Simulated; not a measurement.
# Zn2Pd2, a composed functional: a self-consistent calculation at fixed positions

Program: an electronic-structure code (development build), plane waves with its own PAW datasets. The cell is strained, with displaced atoms. It was generated, and needn't be a real material.

## Input

Lengths are in Å, energies in eV and positions fractional. Keys for the starting density, mixing and convergence are left out.

```yaml
crystal:
  lattice:
    - [4.108509, -0.076835, 0.05454]
    - [-0.076835, 4.042735, -0.078199]
    - [0.04451, -0.063818, 3.231171]
  atoms:
    - { symbol: Zn, position: [0.951655, 0.55242, 0.496678] }
    - { symbol: Zn, position: [0.526953, 0.963038, 0.468291] }
    - { symbol: Pd, position: [0.984006, 0.999924, 0.977941] }
    - { symbol: Pd, position: [0.479436, 0.516841, 0.048698] }
kpoints:
  mp_grid: { grid: [3, 3, 4], shift: [0, 0, 0] }
magnetization:
  spin_polarized: false
scf:
  occupations: { method: fermi_dirac, width: 0.0124 }
hamiltonian:
  pseudopotentials: { kind: paw }
  xc: { exchange: pbesol, correlation: pbesol, exx: { coeff: 0.345 } }
basis:
  ecutwfc: 420
```

## Result

The hybrid ran on the mesh above. Its free energy and density were then corrected to a 5×5×6 mesh, by adding the change that a PBEsol run showed between the two meshes.

- Free energy: -20464.1686 eV per cell, -5116.0421 eV per atom (its zero depends on the PAW datasets)
- Valence electrons: 60
- k-points at the start of the run: 19
- Spin: not polarised

Electrons near each atom are the smooth valence density's integral over a sphere (radii in Å: Zn 1.40, Pd 1.40). The spheres may overlap, only waves up to 11 Å⁻¹ are summed, and the values aren't ionic charges.

| Atom | Electrons |
|---|---|
| Zn 1 | 11.73 |
| Zn 2 | 11.82 |
| Pd 3 | 17.59 |
| Pd 4 | 17.64 |

Long-wave Fourier components of the smooth valence density, as its integral over the cell times exp(-iG·r), in electrons:

| h k l | d, Å | Re | Im |
|---|---|---|---|
| 1 0 0 | 4.105 | -0.26 | 4.18 |
| 0 1 0 | 4.038 | 0.34 | 6.90 |
| 0 0 1 | 3.228 | 6.63 | -3.97 |
| 1 -1 0 | 2.933 | 8.19 | 2.16 |
| 1 1 0 | 2.827 | 5.84 | 1.08 |
| 1 0 1 | 2.570 | 0.27 | 2.01 |
| 0 1 -1 | 2.570 | -0.36 | -6.31 |
| 1 0 -1 | 2.506 | 0.71 | -9.40 |
| 0 1 1 | 2.476 | 1.07 | -0.14 |
| 1 -1 1 | 2.223 | 29.2 | 4.25 |
| 1 1 -1 | 2.136 | 29.3 | 1.10 |
| 1 -1 -1 | 2.123 | 26.0 | 3.90 |
| 1 1 1 | 2.118 | 28.7 | 1.37 |
| 2 0 0 | 2.053 | 26.6 | 5.07 |

This state isn't known to be the ground state.
